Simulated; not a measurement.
# AlSiLi, r2SCAN: a self-consistent calculation at fixed positions

Program: an electronic-structure code (development build), plane waves with its own PAW datasets. The cell is a crystal's, with a point defect. It was generated, and needn't be a real material.

## Input

Lengths are in Å, energies in eV and positions fractional. Keys for the starting density, mixing and convergence are left out.

```yaml
crystal:
  lattice:
    - [-0.014398, 2.822634, 2.790117]
    - [2.948692, -0.039402, 2.81512]
    - [2.929807, 2.828752, -0.020516]
  atoms:
    - { symbol: Al, position: [0.976015, 0.964107, 0.009963] }
    - { symbol: Si, position: [0.500545, 0.481497, 0.502307] }
    - { symbol: Li, position: [0.268184, 0.238247, 0.262664] }
kpoints:
  mp_grid: { grid: [5, 5, 5], shift: [0.0, 0.5, 0.5] }
magnetization:
  spin_polarized: false
scf:
  occupations: { method: cold, width: 0.031 }
  lower_state_search: "off"
hamiltonian:
  pseudopotentials: { kind: paw }
  xc: r2scan
basis:
  ecutwfc: 500
```

## Result

- Free energy: -1383.8970 eV per cell, -461.2990 eV per atom (its zero depends on the PAW datasets)
- Energy extrapolated to zero smearing: -1383.8969 eV per cell
- Valence electrons: 10
- k-points at the start of the run: 63
- Spin: not polarised

Electrons near each atom are the smooth valence density's integral over a sphere (radii in Å: Al 1.40, Si 1.40, Li 1.40). The spheres may overlap, only waves up to 11 Å⁻¹ are summed, and the values aren't ionic charges.

| Atom | Electrons |
|---|---|
| Al 1 | 1.95 |
| Si 2 | 3.21 |
| Li 3 | 3.49 |

Long-wave Fourier components of the smooth valence density, as its integral over the cell times exp(-iG·r), in electrons:

| h k l | d, Å | Re | Im |
|---|---|---|---|
| 0 1 0 | 3.342 | -0.59 | -2.02 |
| 0 0 1 | 3.314 | -0.88 | -2.03 |
| 1 0 0 | 3.302 | -0.96 | -1.87 |
| 1 1 1 | 3.281 | -0.46 | 2.07 |
| 0 1 1 | 2.946 | -0.51 | 0.19 |
| 1 0 1 | 2.845 | -0.60 | 0.39 |
| 1 1 0 | 2.813 | -0.73 | 0.30 |
| 1 -1 0 | 2.058 | 1.37 | -0.27 |
| 1 2 1 | 2.036 | 1.37 | -0.11 |
| 1 1 2 | 2.035 | 1.36 | -0.31 |
| 1 0 -1 | 2.033 | 1.36 | -0.07 |
| 0 1 -1 | 2.016 | 1.33 | 0.19 |
| 2 1 1 | 1.984 | 1.25 | -0.38 |
| 0 2 1 | 1.772 | -0.07 | 1.32 |

This state isn't known to be the ground state.
